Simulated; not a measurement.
# Sr2S2Cu2F2, r2SCAN: a self-consistent calculation at fixed positions

Program: an electronic-structure code (development build), plane waves with its own PAW datasets. The cell matches entry 1528746 of the Crystallography Open Database, at 1.007 times its volume per atom.

## Input

Lengths are in Å, energies in eV and positions fractional. Keys for the starting density, mixing and convergence are left out.

```yaml
crystal:
  lattice:
    - [3.96508695, 0.0, 0.0]
    - [0.0, 3.96508695, 0.0]
    - [0.0, 0.0, 8.67888976]
  atoms:
    - { symbol: Sr, position: [0.25, 0.25, 0.1677] }
    - { symbol: Sr, position: [0.75, 0.75, 0.8323] }
    - { symbol: S, position: [0.25, 0.25, 0.6648] }
    - { symbol: S, position: [0.75, 0.75, 0.3352] }
    - { symbol: Cu, position: [0.25, 0.75, 0.0] }
    - { symbol: Cu, position: [0.75, 0.25, 0.0] }
    - { symbol: F, position: [0.25, 0.75, 0.5] }
    - { symbol: F, position: [0.75, 0.25, 0.5] }
kpoints:
  mp_grid: { grid: [5, 5, 2], shift: [0.0, 0.0, 0.5] }
magnetization:
  spin_polarized: true
scf:
  occupations: { method: fermi_dirac }
hamiltonian:
  pseudopotentials: { kind: paw }
  xc: r2scan
basis:
  ecutwfc: 500
```

## Result

- Free energy: -23795.1812 eV per cell, -2974.3976 eV per atom (its zero depends on the PAW datasets)
- Energy extrapolated to zero smearing: -23795.1154 eV per cell
- Valence electrons: 84
- k-points at the start of the run: 6
- Spin: collinear
- Total spin moment of the cell: about 3.7 μB

Electrons near each atom are the smooth valence density's integral over a sphere (radii in Å: Sr 1.40, S 1.32, Cu 1.40, F 0.96). The spheres may overlap, only waves up to 11 Å⁻¹ are summed, and the values aren't ionic charges. The spin moments are the program's own, from other spheres that don't overlap.

| Atom | Electrons | Spin moment, μB |
|---|---|---|
| Sr 1 | 8.41 | 0.03 |
| Sr 2 | 8.41 | 0.03 |
| S 3 | 4.93 | 0.90 |
| S 4 | 4.93 | 0.90 |
| Cu 5 | 18.82 | 0.07 |
| Cu 6 | 18.82 | 0.07 |
| F 7 | 6.57 | 0.45 |
| F 8 | 6.57 | 0.45 |

Long-wave Fourier components of the smooth valence density, as its integral over the cell times exp(-iG·r), in electrons:

| h k l | d, Å | Re | Im |
|---|---|---|---|
| 0 0 1 | 8.679 | 26.2 | 0.00 |
| 0 0 2 | 4.339 | 35.2 | 0.00 |
| 0 1 1 | 3.607 | -3.96 | 0.00 |
| 0 1 -1 | 3.607 | 3.96 | 0.00 |
| 1 0 1 | 3.607 | -3.96 | 0.00 |
| 1 0 -1 | 3.607 | 3.96 | 0.00 |
| 0 1 2 | 2.927 | -11.9 | 0.00 |
| 0 1 -2 | 2.927 | 11.9 | 0.00 |
| 1 0 2 | 2.927 | -11.9 | 0.00 |
| 1 0 -2 | 2.927 | 11.9 | 0.00 |
| 0 0 3 | 2.893 | 13.9 | 0.00 |
| 1 1 0 | 2.804 | 25.8 | 0.00 |
| 1 -1 0 | 2.804 | -25.8 | 0.00 |
| 1 1 1 | 2.668 | 15.3 | 0.00 |

This state isn't known to be the ground state.
